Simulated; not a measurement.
# B18O, a composed functional: a self-consistent calculation at fixed positions

Program: an electronic-structure code (development build), plane waves with its own PAW datasets. The system is an isolated atom, molecule or cluster in a periodic box.

## Input

Lengths are in Å, energies in eV and positions fractional. Keys for the starting density, mixing and convergence are left out.

```yaml
crystal:
  lattice:
    - [14.056815, 0.0, 0.0]
    - [0.0, 13.342134, 0.0]
    - [0.0, 0.0, 13.257223]
  atoms:
    - { symbol: B, position: [0.376690893, 0.671940712, 0.492338076] }
    - { symbol: B, position: [0.59488565, 0.659093248, 0.621057223] }
    - { symbol: O, position: [0.494725642, 0.503305009, 0.528761891] }
    - { symbol: B, position: [0.582598953, 0.548858915, 0.553357893] }
    - { symbol: B, position: [0.486607472, 0.401150689, 0.526013146] }
    - { symbol: B, position: [0.431321918, 0.561199759, 0.456944855] }
    - { symbol: B, position: [0.473081444, 0.672181671, 0.398098348] }
    - { symbol: B, position: [0.618159024, 0.657387306, 0.491912695] }
    - { symbol: B, position: [0.388237179, 0.335831155, 0.57268091] }
    - { symbol: B, position: [0.311151287, 0.56428847, 0.478447175] }
    - { symbol: B, position: [0.415434963, 0.338465243, 0.436195718] }
    - { symbol: B, position: [0.35936619, 0.492562355, 0.371065785] }
    - { symbol: B, position: [0.465904055, 0.558341811, 0.329917963] }
    - { symbol: B, position: [0.497464957, 0.327818329, 0.640672305] }
    - { symbol: B, position: [0.633559746, 0.541245416, 0.670082037] }
    - { symbol: B, position: [0.590658717, 0.33195318, 0.548299796] }
    - { symbol: B, position: [0.688848713, 0.468643352, 0.570593295] }
    - { symbol: B, position: [0.674103216, 0.543262535, 0.460604554] }
    - { symbol: B, position: [0.53797756, 0.330562924, 0.425603167] }
kpoints:
  mp_grid: { grid: [1, 1, 1], shift: [0.0, 0.0, 0.0] }
magnetization:
  spin_polarized: false
scf:
  occupations: { method: fermi_dirac }
  lower_state_search: "off"
hamiltonian:
  pseudopotentials: { kind: paw }
  xc:
    exchange: { pbe: { weight: 1.0, kappa: 0.96, mu: 0.2119 } }
    correlation: pbe
basis:
  ecutwfc: 420
```

## Result

- Free energy: -3340.0332 eV per cell, -175.7912 eV per atom (its zero depends on the PAW datasets)
- Energy extrapolated to zero smearing: -3339.8859 eV per cell
- Valence electrons: 60
- k-points at the start of the run: 1
- Spin: not polarised

Electrons near each atom are the smooth valence density's integral over a sphere (radii in Å: B 1.15, O 0.95). The spheres may overlap, only waves up to 11 Å⁻¹ are summed, and the values aren't ionic charges.

| Atom | Electrons |
|---|---|
| B 1 | 2.72 |
| B 2 | 2.74 |
| O 3 | 6.13 |
| B 4 | 4.35 |
| B 5 | 4.48 |
| B 6 | 4.07 |
| B 7 | 2.69 |
| B 8 | 2.82 |
| B 9 | 2.65 |
| B 10 | 2.75 |
| B 11 | 2.74 |
| B 12 | 2.65 |
| B 13 | 2.69 |
| B 14 | 2.64 |
| B 15 | 2.71 |
| B 16 | 2.76 |
| B 17 | 2.68 |
| B 18 | 2.71 |
| B 19 | 2.73 |

Long-wave Fourier components of the smooth valence density, as its integral over the cell times exp(-iG·r), in electrons:

| h k l | d, Å | Re | Im |
|---|---|---|---|
| 1 0 0 | 14.057 | -46.0 | 1.61 |
| 0 1 0 | 13.342 | -42.9 | 0.83 |
| 0 0 1 | 13.257 | -49.4 | 1.58 |
| 1 1 0 | 9.677 | 30.8 | -0.97 |
| 1 -1 0 | 9.677 | 33.6 | -2.63 |
| 1 0 1 | 9.645 | 31.0 | -1.86 |
| 1 0 -1 | 9.645 | 44.6 | -0.10 |
| 0 1 1 | 9.404 | 38.0 | -1.19 |
| 0 1 -1 | 9.404 | 32.6 | 0.32 |
| 1 1 1 | 7.816 | -22.6 | -1.22 |
| 1 1 -1 | 7.816 | -29.1 | 1.76 |
| 1 -1 1 | 7.816 | -19.0 | 4.44 |
| 1 -1 -1 | 7.816 | -35.5 | 0.13 |
| 2 0 0 | 7.028 | 18.5 | -0.63 |

This state isn't known to be the ground state.
